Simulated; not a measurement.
# Hf2Co4Sn2, r2SCAN: a self-consistent calculation at fixed positions

Program: an electronic-structure code (development build), plane waves with its own PAW datasets. The cell is strained, with displaced atoms. It was generated, and needn't be a real material.

## Input

Lengths are in Å, energies in eV and positions fractional. Keys for the starting density, mixing and convergence are left out.

```yaml
crystal:
  lattice:
    - [-3.262563, 6.340651, 3.092128]
    - [3.127366, -0.032421, 3.021773]
    - [3.126585, 3.118156, -0.03164]
  atoms:
    - { symbol: Hf, position: [0.00763, 0.997688, 0.041814] }
    - { symbol: Hf, position: [0.524817, 0.567878, 0.976755] }
    - { symbol: Co, position: [0.094175, 0.413447, 0.220514] }
    - { symbol: Co, position: [0.660398, 0.901463, 0.237908] }
    - { symbol: Co, position: [0.340814, 0.165119, 0.763468] }
    - { symbol: Co, position: [0.848217, 0.64391, 0.712389] }
    - { symbol: Sn, position: [0.21863, 0.73557, 0.591765] }
    - { symbol: Sn, position: [0.756375, 0.242651, 0.497874] }
kpoints:
  mp_grid: { grid: [3, 5, 5], shift: [0.5, 0.0, 0.0] }
magnetization:
  spin_polarized: false
scf:
  occupations: { method: fermi_dirac, width: 0.0207 }
  lower_state_search: "off"
hamiltonian:
  pseudopotentials: { kind: paw }
  xc: r2scan
basis:
  ecutwfc: 500
```

## Result

- Free energy: -64068.5170 eV per cell, -8008.5646 eV per atom (its zero depends on the PAW datasets)
- Energy extrapolated to zero smearing: -64068.5097 eV per cell
- Valence electrons: 148
- k-points at the start of the run: 38
- Spin: not polarised

Electrons near each atom are the smooth valence density's integral over a sphere (radii in Å: Hf 1.40, Co 1.39, Sn 1.40). The spheres may overlap, only waves up to 11 Å⁻¹ are summed, and the values aren't ionic charges.

| Atom | Electrons |
|---|---|
| Hf 1 | 24.44 |
| Hf 2 | 24.06 |
| Co 3 | 17.22 |
| Co 4 | 16.98 |
| Co 5 | 16.85 |
| Co 6 | 17.17 |
| Sn 7 | 12.63 |
| Sn 8 | 12.72 |

Long-wave Fourier components of the smooth valence density, as the integral over the cell of the density times exp(-iG·r), in electrons:

| h k l | d, Å | Re | Im |
|---|---|---|---|
| 1 0 0 | 7.315 | 8.64 | 7.02 |
| 1 0 1 | 3.776 | 6.31 | -14.5 |
| 0 1 1 | 3.754 | -1.29 | -3.54 |
| 0 1 0 | 3.690 | -0.70 | 8.22 |
| 2 0 0 | 3.657 | 8.60 | -10.5 |
| 0 0 1 | 3.603 | 22.1 | 2.60 |
| 1 -1 0 | 3.602 | 24.4 | 4.52 |
| 1 1 1 | 3.554 | 22.1 | -11.4 |
| 1 -1 -1 | 3.160 | 0.99 | 1.35 |
| 2 0 1 | 3.152 | 5.31 | -25.4 |
| 1 1 0 | 3.055 | -1.74 | -2.56 |
| 2 -1 0 | 2.910 | -12.9 | -0.57 |
| 1 0 -1 | 2.872 | -10.5 | 5.95 |
| 2 1 1 | 2.832 | -1.88 | 15.6 |

This state isn't known to be the ground state. Spin polarisation was switched off, and a magnetic state may lie much lower.
